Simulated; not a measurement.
# N, r2SCAN: a self-consistent calculation at fixed positions

Program: an electronic-structure code (development build), plane waves with its own PAW datasets. The cell is a known structure type with other elements put in, at an estimated volume. It was generated, and needn't be a real material.

## Input

Lengths are in Å, energies in eV and positions fractional. Keys for the starting density, mixing and convergence are left out.

```yaml
crystal:
  lattice:
    - [0.0, 1.602594, 1.602594]
    - [1.602594, 0.0, 1.602594]
    - [1.602594, 1.602594, 0.0]
  atoms:
    - { symbol: "N", position: [0.0, 0.0, 0.0] }
kpoints:
  mp_grid: { grid: [9, 9, 9], shift: [0.0, 0.0, 0.0] }
magnetization:
  spin_polarized: false
scf:
  occupations: { method: gaussian, width: 0.0515 }
  lower_state_search: "off"
hamiltonian:
  pseudopotentials: { kind: paw }
  xc: r2scan
basis:
  ecutwfc: 500
```

## Result

- Free energy: -379.9235 eV per cell, -379.9235 eV per atom (its zero depends on the PAW datasets)
- Energy extrapolated to zero smearing: -379.9229 eV per cell
- Valence electrons: 5
- k-points at the start of the run: 35
- Spin: not polarised

Electrons near each atom are the smooth valence density's integral over a sphere (radii in Å: N 1.02). The spheres may overlap, only waves up to 11 Å⁻¹ are summed, and the values aren't ionic charges.

| Atom | Electrons |
|---|---|
| N 1 | 4.18 |

Long-wave Fourier components of the smooth valence density, as its integral over the cell times exp(-iG·r), in electrons:

| h k l | d, Å | Re | Im |
|---|---|---|---|
| 0 0 1 | 1.851 | 1.62 | 0.00 |
| 0 1 0 | 1.851 | 1.62 | 0.00 |
| 1 0 0 | 1.851 | 1.62 | 0.00 |
| 1 1 1 | 1.851 | 1.62 | 0.00 |
| 0 1 1 | 1.603 | 1.17 | 0.00 |
| 1 0 1 | 1.603 | 1.17 | 0.00 |
| 1 1 0 | 1.603 | 1.17 | 0.00 |
| 0 1 -1 | 1.133 | 0.36 | 0.00 |
| 1 0 -1 | 1.133 | 0.36 | 0.00 |
| 1 1 2 | 1.133 | 0.36 | 0.00 |
| 1 2 1 | 1.133 | 0.36 | 0.00 |
| 1 -1 0 | 1.133 | 0.36 | 0.00 |
| 2 1 1 | 1.133 | 0.36 | 0.00 |
| 0 1 2 | 0.966 | 0.15 | 0.00 |

This state isn't known to be the ground state.
